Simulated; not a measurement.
# Si4C4, r2SCAN: a self-consistent calculation at fixed positions

Program: an electronic-structure code (development build), plane waves with its own PAW datasets. The cell is strained, with displaced atoms. It was generated, and needn't be a real material.

## Input

Lengths are in Å, energies in eV and positions fractional. Keys for the starting density, mixing and convergence are left out.

```yaml
crystal:
  lattice:
    - [0.041827, -0.063873, 4.310559]
    - [4.334443, 0.021085, 0.041827]
    - [2.20922, 4.264003, 2.11232]
  atoms:
    - { symbol: Si, position: [0.971412, 0.972323, 0.016198] }
    - { symbol: Si, position: [0.511609, 0.512493, 0.978471] }
    - { symbol: Si, position: [0.761209, 0.272001, 0.476821] }
    - { symbol: Si, position: [0.249234, 0.743797, 0.492078] }
    - { symbol: C, position: [0.117762, 0.118483, 0.258738] }
    - { symbol: C, position: [0.614676, 0.633256, 0.248] }
    - { symbol: C, position: [0.865332, 0.381883, 0.755992] }
    - { symbol: C, position: [0.371951, 0.870349, 0.749114] }
kpoints:
  mp_grid: { grid: [5, 5, 4], shift: [0.0, 0.0, 0.5] }
magnetization:
  spin_polarized: false
scf:
  occupations: { method: cold, width: 0.0849 }
  lower_state_search: "off"
hamiltonian:
  pseudopotentials: { kind: paw }
  xc: r2scan
basis:
  ecutwfc: 500
```

## Result

- Free energy: -3564.4168 eV per cell, -445.5521 eV per atom (its zero depends on the PAW datasets)
- Energy extrapolated to zero smearing: -3564.4168 eV per cell
- Valence electrons: 32
- k-points at the start of the run: 50
- Spin: not polarised

Electrons near each atom are the smooth valence density's integral over a sphere (radii in Å: Si 1.40, C 1.06). The spheres may overlap, only waves up to 11 Å⁻¹ are summed, and the values aren't ionic charges.

| Atom | Electrons |
|---|---|
| Si 1 | 4.63 |
| Si 2 | 4.79 |
| Si 3 | 4.60 |
| Si 4 | 4.80 |
| C 5 | 4.30 |
| C 6 | 4.51 |
| C 7 | 4.36 |
| C 8 | 4.28 |

Long-wave Fourier components of the smooth valence density, as its integral over the cell times exp(-iG·r), in electrons:

| h k l | d, Å | Re | Im |
|---|---|---|---|
| 0 0 1 | 4.284 | -0.04 | -0.28 |
| 1 0 0 | 3.896 | -0.04 | 0.48 |
| 0 1 1 | 3.883 | -0.08 | -0.29 |
| 0 1 0 | 3.851 | -0.27 | 0.82 |
| 1 0 1 | 3.804 | -0.16 | 0.22 |
| 1 1 1 | 3.086 | -0.06 | 0.17 |
| 1 -1 0 | 3.026 | 0.03 | 0.05 |
| 1 1 0 | 2.521 | 2.54 | -8.45 |
| 1 -1 -1 | 2.505 | 1.53 | 8.29 |
| 1 1 2 | 2.487 | 2.06 | 8.52 |
| 1 -1 1 | 2.439 | 2.12 | -7.85 |
| 1 0 -1 | 2.414 | -0.10 | 0.40 |
| 0 1 2 | 2.396 | 0.35 | -0.29 |
| 0 1 -1 | 2.373 | -0.13 | 0.46 |

This state isn't known to be the ground state.
